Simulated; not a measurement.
# Au2Rb2Se2, PBEsol: a self-consistent calculation at fixed positions

Program: an electronic-structure code (development build), plane waves with its own PAW datasets. The cell is strained, with displaced atoms. It was generated, and needn't be a real material.

## Input

Lengths are in Å, energies in eV and positions fractional. Keys for the starting density, mixing and convergence are left out.

```yaml
crystal:
  lattice:
    - [3.521864, 4.043878, 0.000637]
    - [3.453802, -3.988478, 0.053582]
    - [-0.053915, 0.042854, -6.816628]
  atoms:
    - { symbol: Au, position: [0.004825, 0.99363, 0.993938] }
    - { symbol: Au, position: [0.980443, 0.001604, 0.494967] }
    - { symbol: Rb, position: [0.354072, 0.628878, 0.752953] }
    - { symbol: Rb, position: [0.629842, 0.368924, 0.234476] }
    - { symbol: Se, position: [0.815864, 0.208659, 0.757945] }
    - { symbol: Se, position: [0.19742, 0.797093, 0.236181] }
kpoints:
  mp_grid: { grid: [4, 4, 3], shift: [0.5, 0.0, 0.0] }
magnetization:
  spin_polarized: false
scf:
  occupations: { method: fermi_dirac }
  lower_state_search: "off"
hamiltonian:
  pseudopotentials: { kind: paw }
  xc: pbesol
basis:
  ecutwfc: 420
```

## Result

- Free energy: -43300.3091 eV per cell, -7216.7182 eV per atom (its zero depends on the PAW datasets)
- Energy extrapolated to zero smearing: -43300.3091 eV per cell
- Valence electrons: 88
- k-points at the start of the run: 24
- Spin: not polarised

Electrons near each atom are the smooth valence density's integral over a sphere (radii in Å: Au 1.40, Rb 1.40, Se 1.40). The spheres may overlap, only waves up to 11 Å⁻¹ are summed, and the values aren't ionic charges.

| Atom | Electrons |
|---|---|
| Au 1 | 18.08 |
| Au 2 | 17.97 |
| Rb 3 | 7.46 |
| Rb 4 | 7.45 |
| Se 5 | 15.35 |
| Se 6 | 15.28 |

Long-wave Fourier components of the smooth valence density, as the integral over the cell of the density times exp(-iG·r), in electrons:

| h k l | d, Å | Re | Im |
|---|---|---|---|
| 0 0 1 | 6.816 | 2.88 | 0.18 |
| 1 0 0 | 5.310 | 33.7 | 0.62 |
| 0 1 0 | 5.223 | 30.7 | 0.28 |
| 1 0 -1 | 4.196 | 15.5 | -3.94 |
| 0 1 -1 | 4.187 | -16.4 | 1.27 |
| 1 0 1 | 4.182 | -15.0 | -0.85 |
| 0 1 1 | 4.106 | 16.4 | 0.43 |
| 1 -1 0 | 4.016 | 6.84 | 1.32 |
| 1 1 0 | 3.487 | 59.4 | 0.77 |
| 1 -1 1 | 3.480 | -25.2 | -3.32 |
| 1 -1 -1 | 3.440 | 22.5 | -3.26 |
| 0 0 2 | 3.408 | -7.16 | 0.19 |
| 1 1 -1 | 3.124 | 0.41 | -1.26 |
| 1 1 1 | 3.085 | 3.75 | -1.27 |

This state isn't known to be the ground state.
